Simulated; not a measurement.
# SnLuPd2, PBE with spin-orbit coupling: a self-consistent calculation at fixed positions

Program: an electronic-structure code (development build), plane waves with its own PAW datasets. The cell is strained, with displaced atoms. It was generated, and needn't be a real material.

## Input

Lengths are in Å, energies in eV and positions fractional. Keys for the starting density, mixing and convergence are left out.

```yaml
crystal:
  lattice:
    - [-0.000115, 3.255598, 3.255269]
    - [3.254952, -5.6e-05, 3.25521]
    - [3.253926, 3.254513, 0.00097]
  atoms:
    - { symbol: Sn, position: [0.472619, 0.514098, 0.531684] }
    - { symbol: Lu, position: [0.05113, 0.999132, 0.010364] }
    - { symbol: Pd, position: [0.245218, 0.246996, 0.261572] }
    - { symbol: Pd, position: [0.715882, 0.730025, 0.760004] }
kpoints:
  mp_grid: { grid: [5, 5, 5], shift: [0.0, 0.0, 0.0] }
magnetization:
  noncollinear: true
  spin_orbit: true
scf:
  occupations: { method: cold, width: 0.1392 }
hamiltonian:
  pseudopotentials: { kind: paw_fr }
  xc: pbe
basis:
  ecutwfc: 420
```

## Result

- Free energy: -34728.2093 eV per cell, -8682.0523 eV per atom (its zero depends on the PAW datasets)
- Energy extrapolated to zero smearing: -34728.2074 eV per cell
- Valence electrons: 75
- k-points at the start of the run: 63
- Spin: spinor wavefunctions, with every site's spin moment under 0.01 μB

Electrons near each atom are the smooth valence density's integral over a sphere (radii in Å: Sn 1.40, Lu 1.40, Pd 1.40). The spheres may overlap, only waves up to 11 Å⁻¹ are summed, and the values aren't ionic charges.

| Atom | Electrons |
|---|---|
| Sn 1 | 12.49 |
| Lu 2 | 23.18 |
| Pd 3 | 17.52 |
| Pd 4 | 17.56 |

Long-wave Fourier components of the smooth valence density, as its integral over the cell times exp(-iG·r), in electrons:

| h k l | d, Å | Re | Im |
|---|---|---|---|
| 1 0 0 | 3.759 | 6.29 | -8.08 |
| 0 1 0 | 3.759 | 8.23 | 0.85 |
| 1 1 1 | 3.759 | 12.3 | -5.57 |
| 0 0 1 | 3.757 | 9.65 | 0.66 |
| 1 0 1 | 3.255 | 0.74 | -8.41 |
| 1 1 0 | 3.255 | 1.73 | -9.66 |
| 0 1 1 | 3.255 | 1.57 | -3.68 |
| 2 1 1 | 2.302 | 33.9 | -4.55 |
| 1 -1 0 | 2.302 | 37.3 | -2.07 |
| 1 2 1 | 2.302 | 36.5 | -3.00 |
| 0 1 -1 | 2.301 | 38.1 | 4.18 |
| 1 1 2 | 2.301 | 36.4 | -7.01 |
| 1 0 -1 | 2.301 | 37.0 | 2.01 |
| 2 0 1 | 1.963 | 6.99 | -8.24 |

This state isn't known to be the ground state.
